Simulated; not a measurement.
# Nd2S4Li2, PBE +U: a self-consistent calculation at fixed positions

Program: an electronic-structure code (development build), plane waves with its own PAW datasets. The cell is a known structure type with other elements put in, at an estimated volume. It was generated, and needn't be a real material.

## Input

Lengths are in Å, energies in eV and positions fractional. Keys for the starting density, mixing and convergence are left out.

```yaml
crystal:
  lattice:
    - [1.93287795, 3.34784465, 0.0]
    - [-3.86575792, 4.46378952, 6.50475709]
    - [1.93287795, 1.11594487, 6.50475709]
  atoms:
    - { symbol: Nd, position: [0.0, 0.0, 0.0], spin: 3.0 }
    - { symbol: Nd, position: [0.5, 0.5, 0.5], spin: 3.0 }
    - { symbol: S, position: [0.114035, 0.628655, 0.143275], spin: 0.0 }
    - { symbol: S, position: [0.614035, 0.128655, 0.643275], spin: 0.0 }
    - { symbol: S, position: [0.385965, 0.871345, 0.356725], spin: 0.0 }
    - { symbol: S, position: [0.885965, 0.371345, 0.856725], spin: 0.0 }
    - { symbol: Li, position: [0.25, 0.25, 0.25], spin: 0.0 }
    - { symbol: Li, position: [0.75, 0.75, 0.75], spin: 0.0 }
kpoints:
  mp_grid: { grid: [5, 3, 4], shift: [0.0, 0.0, 0.0] }
magnetization:
  spin_polarized: true
scf:
  occupations: { method: fermi_dirac }
hamiltonian:
  pseudopotentials: { kind: paw }
  xc: pbe
  hubbard:
    projectors: all-electron-ortho-atomic
    sites: [{ species: Nd, l: f, u_eff: 3.73 }]
basis:
  ecutwfc: 420
```

## Result

- Free energy: -18691.9298 eV per cell, -2336.4912 eV per atom (its zero depends on the PAW datasets)
- Energy extrapolated to zero smearing: -18691.9298 eV per cell
- Valence electrons: 58
- k-points at the start of the run: 31 (the crystal's symmetry wasn't imposed)
- Spin: collinear
- Total spin moment of the cell: about 6.0 μB

Electrons near each atom are the smooth valence density's integral over a sphere (radii in Å: Nd 1.40, S 1.32, Li 1.40). The spheres may overlap, only waves up to 11 Å⁻¹ are summed, and the values aren't ionic charges. The spin moments are the program's own, from other spheres that don't overlap.

| Atom | Electrons | Spin moment, μB |
|---|---|---|
| Nd 1 | 11.65 | 2.96 |
| Nd 2 | 11.65 | 2.95 |
| S 3 | 5.48 | -0.03 |
| S 4 | 5.48 | -0.03 |
| S 5 | 5.48 | -0.03 |
| S 6 | 5.48 | -0.03 |
| Li 7 | 2.40 | 0.00 |
| Li 8 | 2.40 | 0.00 |

Long-wave Fourier components of the smooth valence density, as its integral over the cell times exp(-iG·r), in electrons:

| h k l | d, Å | Re | Im |
|---|---|---|---|
| 0 1 1 | 6.505 | 20.8 | 0.00 |
| 1 1 0 | 3.300 | 10.2 | 0.00 |
| 0 2 0 | 3.300 | 10.2 | 0.00 |
| 1 0 1 | 3.300 | 10.2 | 0.00 |
| 0 2 2 | 3.252 | 6.39 | 0.00 |
| 0 1 -1 | 3.167 | 5.91 | 0.00 |
| 1 2 1 | 3.167 | 5.91 | 0.00 |
| 1 -1 0 | 3.167 | 5.91 | 0.00 |
| 1 0 -1 | 2.760 | 24.2 | 0.00 |
| 0 3 1 | 2.760 | 24.2 | 0.00 |
| 1 1 2 | 2.760 | 24.2 | 0.00 |
| 0 0 2 | 2.541 | 5.13 | 0.00 |
| 1 -2 -1 | 2.541 | 5.13 | 0.00 |
| 1 3 2 | 2.541 | 5.13 | 0.00 |

This state isn't known to be the ground state. An open f shell has many self-consistent states, and a run often ends in a higher one.
